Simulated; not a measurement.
# Ta2In4Sb4, a composed functional: a self-consistent calculation at fixed positions

Program: an electronic-structure code (development build), plane waves with its own PAW datasets. The cell is a known structure type with other elements put in, at an estimated volume. It was generated, and needn't be a real material.

## Input

Lengths are in Å, energies in eV and positions fractional. Keys for the starting density, mixing and convergence are left out.

```yaml
crystal:
  lattice:
    - [2.104794, 3.645609, 0.0]
    - [-2.104794, 3.645609, 0.0]
    - [0.0, 0.0, 18.312661]
  atoms:
    - { symbol: Ta, position: [0.0, 0.0, 0.5] }
    - { symbol: Ta, position: [0.0, 0.0, 0.0] }
    - { symbol: In, position: [0.6667, 0.6666, 0.32753] }
    - { symbol: In, position: [0.3334, 0.3333, 0.82753] }
    - { symbol: In, position: [0.6667, 0.6666, 0.17247] }
    - { symbol: In, position: [0.3333, 0.3333, 0.67247] }
    - { symbol: Sb, position: [0.3333, 0.3334, 0.39116] }
    - { symbol: Sb, position: [0.6666, 0.6667, 0.89116] }
    - { symbol: Sb, position: [0.3333, 0.3334, 0.10884] }
    - { symbol: Sb, position: [0.6667, 0.6667, 0.60884] }
kpoints:
  mp_grid: { grid: [5, 5, 1], shift: [0.0, 0.0, 0.0] }
magnetization:
  spin_polarized: false
scf:
  occupations: { method: fermi_dirac }
  lower_state_search: "off"
hamiltonian:
  pseudopotentials: { kind: paw }
  xc: { exchange: r2scan, correlation: pbesol }
basis:
  ecutwfc: 500
```

## Result

- Free energy: -68423.3018 eV per cell, -6842.3302 eV per atom (its zero depends on the PAW datasets)
- Energy extrapolated to zero smearing: -68423.1924 eV per cell
- Valence electrons: 138
- k-points at the start of the run: 9
- Spin: not polarised

Electrons near each atom are the smooth valence density's integral over a sphere (radii in Å: Ta 1.40, In 1.40, Sb 1.40). The spheres may overlap, only waves up to 11 Å⁻¹ are summed, and the values aren't ionic charges.

| Atom | Electrons |
|---|---|
| Ta 1 | 10.74 |
| Ta 2 | 10.74 |
| In 3 | 11.60 |
| In 4 | 11.60 |
| In 5 | 11.60 |
| In 6 | 11.60 |
| Sb 7 | 13.32 |
| Sb 8 | 13.32 |
| Sb 9 | 13.32 |
| Sb 10 | 13.32 |

Long-wave Fourier components of the smooth valence density, as its integral over the cell times exp(-iG·r), in electrons:

| h k l | d, Å | Re | Im |
|---|---|---|---|
| 0 0 2 | 9.156 | 7.98 | 0.00 |
| 0 0 4 | 4.578 | -38.8 | 0.00 |
| 0 1 0 | 3.646 | -22.4 | 0.00 |
| 1 0 0 | 3.646 | -22.4 | 0.00 |
| 1 1 0 | 3.646 | -22.4 | 0.00 |
| 0 1 1 | 3.575 | 4.28 | 0.02 |
| 0 1 -1 | 3.575 | -4.28 | -0.02 |
| 1 0 1 | 3.575 | 4.28 | -0.01 |
| 1 0 -1 | 3.575 | -4.29 | 0.01 |
| 1 1 1 | 3.575 | -4.28 | -0.01 |
| 1 1 -1 | 3.575 | 4.29 | 0.01 |
| 0 1 2 | 3.387 | 20.3 | 0.00 |
| 0 1 -2 | 3.387 | 20.3 | 0.00 |
| 1 0 2 | 3.387 | 20.3 | -0.01 |

This state isn't known to be the ground state.
